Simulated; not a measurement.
# Au2Zr, a composed functional: a self-consistent calculation at fixed positions

Program: an electronic-structure code (development build), plane waves with its own PAW datasets. The cell is a known structure type with other elements put in, at an estimated volume. It was generated, and needn't be a real material.

## Input

Lengths are in Å, energies in eV and positions fractional. Keys for the starting density, mixing and convergence are left out.

```yaml
crystal:
  lattice:
    - [0.0, 0.0, 4.023891]
    - [3.07472, 0.0, 0.0]
    - [1.53736, 4.4576, -2.011945]
  atoms:
    - { symbol: Au, position: [0.339, 0.661, 0.678] }
    - { symbol: Au, position: [0.661, 0.339, 0.322] }
    - { symbol: Zr, position: [0.0, 0.0, 0.0] }
kpoints:
  mp_grid: { grid: [5, 6, 4], shift: [0.5, 0.5, 0.0] }
magnetization:
  spin_polarized: false
scf:
  occupations: { method: fermi_dirac }
  lower_state_search: "off"
hamiltonian:
  pseudopotentials: { kind: paw }
  xc:
    exchange: { pbe: { weight: 1.0, kappa: 1.172, mu: 0.1854 } }
    correlation: pbesol
basis:
  ecutwfc: 420
```

## Result

- Free energy: -30407.6986 eV per cell, -10135.8995 eV per atom (its zero depends on the PAW datasets)
- Energy extrapolated to zero smearing: -30407.6757 eV per cell
- Valence electrons: 50
- k-points at the start of the run: 60
- Spin: not polarised

Electrons near each atom are the smooth valence density's integral over a sphere (radii in Å: Au 1.40, Zr 1.40). The spheres may overlap, only waves up to 11 Å⁻¹ are summed, and the values aren't ionic charges.

| Atom | Electrons |
|---|---|
| Au 1 | 17.96 |
| Au 2 | 17.96 |
| Zr 3 | 10.06 |

Long-wave Fourier components of the smooth valence density, as its integral over the cell times exp(-iG·r), in electrons:

| h k l | d, Å | Re | Im |
|---|---|---|---|
| 0 0 1 | 4.458 | -4.75 | 0.00 |
| 1 0 0 | 3.668 | -7.20 | 0.00 |
| 1 0 -1 | 3.668 | -7.20 | 0.00 |
| 0 1 0 | 2.907 | -6.47 | 0.00 |
| 0 1 1 | 2.907 | -6.47 | 0.00 |
| 1 1 0 | 2.443 | 23.2 | 0.00 |
| 1 -1 -1 | 2.443 | 23.2 | 0.00 |
| 1 0 1 | 2.390 | 22.5 | 0.00 |
| 1 0 -2 | 2.390 | 22.5 | 0.00 |
| 0 0 2 | 2.229 | -6.46 | 0.00 |
| 1 1 1 | 2.142 | -3.25 | 0.00 |
| 1 1 -1 | 2.142 | -3.25 | 0.00 |
| 1 -1 0 | 2.142 | -3.25 | 0.00 |
| 1 -1 -2 | 2.142 | -3.25 | 0.00 |

This state isn't known to be the ground state.
